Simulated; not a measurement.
# PrPd2Rh2, PBE: a self-consistent calculation at fixed positions

Program: an electronic-structure code (development build), plane waves with its own PAW datasets. The cell is a known structure type with other elements put in, then strained and with its atoms displaced. It was generated, and needn't be a real material.

## Input

Lengths are in Å, energies in eV and positions fractional. Keys for the starting density, mixing and convergence are left out.

```yaml
crystal:
  lattice:
    - [-0.000896, 4.206596, 0.000513]
    - [4.203289, -0.000896, 0.008286]
    - [2.091354, 2.102241, -4.997886]
  atoms:
    - { symbol: Pr, position: [0.013854, 0.997702, 0.991661] }
    - { symbol: Pd, position: [0.382679, 0.390971, 0.254439] }
    - { symbol: Pd, position: [0.661274, 0.617894, 0.722615] }
    - { symbol: Rh, position: [0.751663, 0.271147, 0.48764] }
    - { symbol: Rh, position: [0.275797, 0.739224, 0.498094] }
kpoints:
  mp_grid: { grid: [5, 5, 4], shift: [0.5, 0.0, 0.5] }
magnetization:
  spin_polarized: false
scf:
  occupations: { method: fermi_dirac }
  lower_state_search: "off"
hamiltonian:
  pseudopotentials: { kind: paw }
  xc: pbe
basis:
  ecutwfc: 420
```

## Result

- Free energy: -33684.5290 eV per cell, -6736.9058 eV per atom (its zero depends on the PAW datasets)
- Energy extrapolated to zero smearing: -33684.2538 eV per cell
- Valence electrons: 83
- k-points at the start of the run: 50
- Spin: not polarised

Electrons near each atom are the smooth valence density's integral over a sphere (radii in Å: Pr 1.40, Pd 1.40, Rh 1.40). The spheres may overlap, only waves up to 11 Å⁻¹ are summed, and the values aren't ionic charges.

| Atom | Electrons |
|---|---|
| Pr 1 | 10.36 |
| Pd 2 | 17.76 |
| Pd 3 | 17.82 |
| Rh 4 | 16.63 |
| Rh 5 | 16.62 |

Long-wave Fourier components of the smooth valence density, as its integral over the cell times exp(-iG·r), in electrons:

| h k l | d, Å | Re | Im |
|---|---|---|---|
| 0 0 1 | 5.002 | -22.3 | -1.01 |
| 0 1 0 | 3.881 | -15.8 | 0.77 |
| 1 0 0 | 3.878 | -11.8 | 1.92 |
| 1 0 1 | 3.877 | -8.85 | 0.90 |
| 0 1 1 | 3.870 | -6.52 | -0.16 |
| 1 -1 0 | 2.974 | 7.18 | -1.94 |
| 1 1 1 | 2.973 | 7.17 | -0.69 |
| 0 1 -1 | 2.618 | 21.8 | -1.85 |
| 1 0 -1 | 2.614 | 21.8 | -4.27 |
| 1 0 2 | 2.613 | 17.8 | 0.17 |
| 0 1 2 | 2.607 | 21.5 | 2.56 |
| 1 -1 1 | 2.559 | 23.5 | -0.42 |
| 1 1 0 | 2.559 | 22.2 | -2.43 |
| 1 -1 -1 | 2.553 | 17.2 | -1.49 |

This state isn't known to be the ground state.
